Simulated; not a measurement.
# Si2Pt2La, PBE: a self-consistent calculation at fixed positions

Program: an electronic-structure code (development build), plane waves with its own PAW datasets. The cell is strained, with displaced atoms. It was generated, and needn't be a real material.

## Input

Lengths are in Å, energies in eV and positions fractional. Keys for the starting density, mixing and convergence are left out.

```yaml
crystal:
  lattice:
    - [-0.02884, 4.330272, -0.045662]
    - [4.299072, -0.02884, 0.01053]
    - [2.123046, 2.203056, -5.004751]
  atoms:
    - { symbol: Si, position: [0.38343, 0.35692, 0.249481] }
    - { symbol: Si, position: [0.630701, 0.61163, 0.766996] }
    - { symbol: Pt, position: [0.748796, 0.247328, 0.505625] }
    - { symbol: Pt, position: [0.229344, 0.741177, 0.49355] }
    - { symbol: La, position: [0.98171, 0.998956, 0.017656] }
kpoints:
  mp_grid: { grid: [5, 5, 4], shift: [0.0, 0.5, 0.0] }
magnetization:
  spin_polarized: false
scf:
  occupations: { method: fermi_dirac }
  lower_state_search: "off"
hamiltonian:
  pseudopotentials: { kind: paw }
  xc: pbe
basis:
  ecutwfc: 420
```

## Result

- Free energy: -32572.7596 eV per cell, -6514.5519 eV per atom (its zero depends on the PAW datasets)
- Energy extrapolated to zero smearing: -32572.7125 eV per cell
- Valence electrons: 55
- k-points at the start of the run: 51
- Spin: not polarised

Electrons near each atom are the smooth valence density's integral over a sphere (radii in Å: Si 1.40, Pt 1.40, La 1.40). The spheres may overlap, only waves up to 11 Å⁻¹ are summed, and the values aren't ionic charges.

| Atom | Electrons |
|---|---|
| Si 1 | 3.71 |
| Si 2 | 3.64 |
| Pt 3 | 17.12 |
| Pt 4 | 17.15 |
| La 5 | 8.23 |

Long-wave Fourier components of the smooth valence density, as its integral over the cell times exp(-iG·r), in electrons:

| h k l | d, Å | Re | Im |
|---|---|---|---|
| 0 0 1 | 4.986 | -22.0 | -0.92 |
| 1 0 1 | 4.002 | 0.42 | 0.12 |
| 0 1 0 | 3.954 | 2.71 | -0.25 |
| 1 0 0 | 3.941 | 4.72 | 0.92 |
| 0 1 1 | 3.941 | 4.47 | -0.70 |
| 1 -1 0 | 3.071 | -15.9 | -0.64 |
| 1 1 1 | 3.030 | -15.5 | -2.31 |
| 1 0 2 | 2.664 | 6.61 | -0.27 |
| 1 -1 1 | 2.636 | 22.0 | 0.66 |
| 0 1 -1 | 2.636 | 3.57 | 0.48 |
| 0 1 2 | 2.624 | 1.96 | -0.73 |
| 1 0 -1 | 2.610 | 3.33 | 0.65 |
| 1 1 2 | 2.603 | 21.5 | 1.73 |
| 1 -1 -1 | 2.594 | 21.6 | 1.21 |

This state isn't known to be the ground state.
